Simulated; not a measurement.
# Sr2H2Br2, r2SCAN: a self-consistent calculation at fixed positions

Program: an electronic-structure code (development build), plane waves with its own PAW datasets. The cell is a slab in vacuum. It was generated, and needn't be a real material.

## Input

Lengths are in Å, energies in eV and positions fractional. Keys for the starting density, mixing and convergence are left out.

```yaml
crystal:
  lattice:
    - [4.228995, 0.0, 0.0]
    - [-0.048304, 4.215761, 0.0]
    - [0.0, 0.0, 23.04030182]
  atoms:
    - { symbol: Sr, position: [0.9806, 0.550545, 0.36891878] }
    - { symbol: Sr, position: [0.484168, 0.01257, 0.57409341] }
    - { symbol: H, position: [0.985165, 0.021046, 0.63108122] }
    - { symbol: H, position: [0.492386, 0.46716, 0.6258351] }
    - { symbol: Br, position: [0.043884, 0.54049, 0.52750199] }
    - { symbol: Br, position: [0.456511, 0.003282, 0.41963649] }
kpoints:
  mp_grid: { grid: [4, 4, 1], shift: [0.0, 0.0, 0.0] }
magnetization:
  spin_polarized: false
scf:
  occupations: { method: fermi_dirac }
  lower_state_search: "off"
hamiltonian:
  pseudopotentials: { kind: paw }
  xc: r2scan
efield:
  axis: 3
  dipole_correction: true
  amplitude: -0.047
basis:
  ecutwfc: 500
```

## Result

- Free energy: -12732.1071 eV per cell, -2122.0179 eV per atom (its zero depends on the PAW datasets)
- Energy extrapolated to zero smearing: -12732.0234 eV per cell
- Valence electrons: 36
- k-points at the start of the run: 10
- Spin: not polarised

Electrons near each atom are the smooth valence density's integral over a sphere (radii in Å: Sr 1.40, H 0.66, Br 1.40). The spheres may overlap, only waves up to 11 Å⁻¹ are summed, and the values aren't ionic charges.

| Atom | Electrons |
|---|---|
| Sr 1 | 7.92 |
| Sr 2 | 8.02 |
| H 3 | 0.56 |
| H 4 | 0.58 |
| Br 5 | 6.15 |
| Br 6 | 6.13 |

Long-wave Fourier components of the smooth valence density, as the integral over the cell of the density times exp(-iG·r), in electrons:

| h k l | d, Å | Re | Im |
|---|---|---|---|
| 0 0 1 | 23.040 | -29.6 | -3.38 |
| 0 0 2 | 11.520 | 14.4 | 2.97 |
| 0 0 3 | 7.680 | 0.89 | 1.40 |
| 0 0 4 | 5.760 | -9.60 | -6.74 |
| 0 0 5 | 4.608 | 10.3 | 9.80 |
| 1 0 0 | 4.229 | -0.06 | -2.33 |
| 0 1 0 | 4.216 | 0.46 | 2.20 |
| 1 0 1 | 4.159 | 1.29 | -2.05 |
| 1 0 -1 | 4.159 | 0.49 | 6.68 |
| 0 1 1 | 4.147 | 0.49 | 2.38 |
| 0 1 -1 | 4.147 | -2.76 | -5.80 |
| 1 0 2 | 3.970 | -2.88 | 3.63 |
| 1 0 -2 | 3.970 | -1.77 | -7.95 |
| 0 1 2 | 3.959 | 0.12 | -4.75 |

This state isn't known to be the ground state.
